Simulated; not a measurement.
# S4Ag4Bi4, r2SCAN: a self-consistent calculation at fixed positions

Program: an electronic-structure code (development build), plane waves with its own PAW datasets. The cell is a known structure type with other elements put in, at an estimated volume. It was generated, and needn't be a real material.

## Input

Lengths are in Å, energies in eV and positions fractional. Keys for the starting density, mixing and convergence are left out.

```yaml
crystal:
  lattice:
    - [7.31096, 0.0, 0.0]
    - [0.0, 4.535365, 0.0]
    - [0.0, 0.0, 8.498614]
  atoms:
    - { symbol: S, position: [0.3179, 0.25, 0.1048] }
    - { symbol: S, position: [0.1821, 0.75, 0.6048] }
    - { symbol: S, position: [0.8179, 0.25, 0.3952] }
    - { symbol: S, position: [0.6821, 0.75, 0.8952] }
    - { symbol: Ag, position: [0.6706, 0.25, 0.0822] }
    - { symbol: Ag, position: [0.8294, 0.75, 0.5822] }
    - { symbol: Ag, position: [0.1706, 0.25, 0.4178] }
    - { symbol: Ag, position: [0.3294, 0.75, 0.9178] }
    - { symbol: Bi, position: [0.5005, 0.25, 0.6772] }
    - { symbol: Bi, position: [0.9995, 0.75, 0.1772] }
    - { symbol: Bi, position: [0.0005, 0.25, 0.8228] }
    - { symbol: Bi, position: [0.4995, 0.75, 0.3228] }
kpoints:
  mp_grid: { grid: [3, 4, 2], shift: [0.5, 0.5, 0.0] }
magnetization:
  spin_polarized: false
scf:
  occupations: { method: gaussian, width: 0.0177 }
  lower_state_search: "off"
hamiltonian:
  pseudopotentials: { kind: paw }
  xc: r2scan
basis:
  ecutwfc: 500
```

## Result

- Free energy: -83680.8975 eV per cell, -6973.4081 eV per atom (its zero depends on the PAW datasets)
- Energy extrapolated to zero smearing: -83680.8959 eV per cell
- Valence electrons: 160
- k-points at the start of the run: 8
- Spin: not polarised

Electrons near each atom are the smooth valence density's integral over a sphere (radii in Å: S 1.32, Ag 1.40, Bi 1.40). The spheres may overlap, only waves up to 11 Å⁻¹ are summed, and the values aren't ionic charges.

| Atom | Electrons |
|---|---|
| S 1 | 5.18 |
| S 2 | 5.18 |
| S 3 | 5.18 |
| S 4 | 5.18 |
| Ag 5 | 17.97 |
| Ag 6 | 17.97 |
| Ag 7 | 17.97 |
| Ag 8 | 17.97 |
| Bi 9 | 12.60 |
| Bi 10 | 12.60 |
| Bi 11 | 12.60 |
| Bi 12 | 12.60 |

Long-wave Fourier components of the smooth valence density, as its integral over the cell times exp(-iG·r), in electrons:

| h k l | d, Å | Re | Im |
|---|---|---|---|
| 1 0 1 | 5.542 | -12.7 | 0.00 |
| 1 0 -1 | 5.542 | -12.7 | 0.00 |
| 0 0 2 | 4.249 | 9.89 | 0.00 |
| 0 1 1 | 4.001 | -2.68 | 0.00 |
| 0 1 -1 | 4.001 | 2.68 | 0.00 |
| 1 0 2 | 3.674 | 31.1 | 0.00 |
| 1 0 -2 | 3.674 | -31.1 | 0.00 |
| 2 0 0 | 3.655 | -2.41 | 0.00 |
| 1 1 1 | 3.510 | 33.1 | 0.00 |
| 1 1 -1 | 3.510 | 33.1 | 0.00 |
| 1 -1 1 | 3.510 | -33.1 | 0.00 |
| 1 -1 -1 | 3.510 | -33.1 | 0.00 |
| 2 0 1 | 3.358 | -16.7 | 0.00 |
| 2 0 -1 | 3.358 | 16.7 | 0.00 |

This state isn't known to be the ground state.
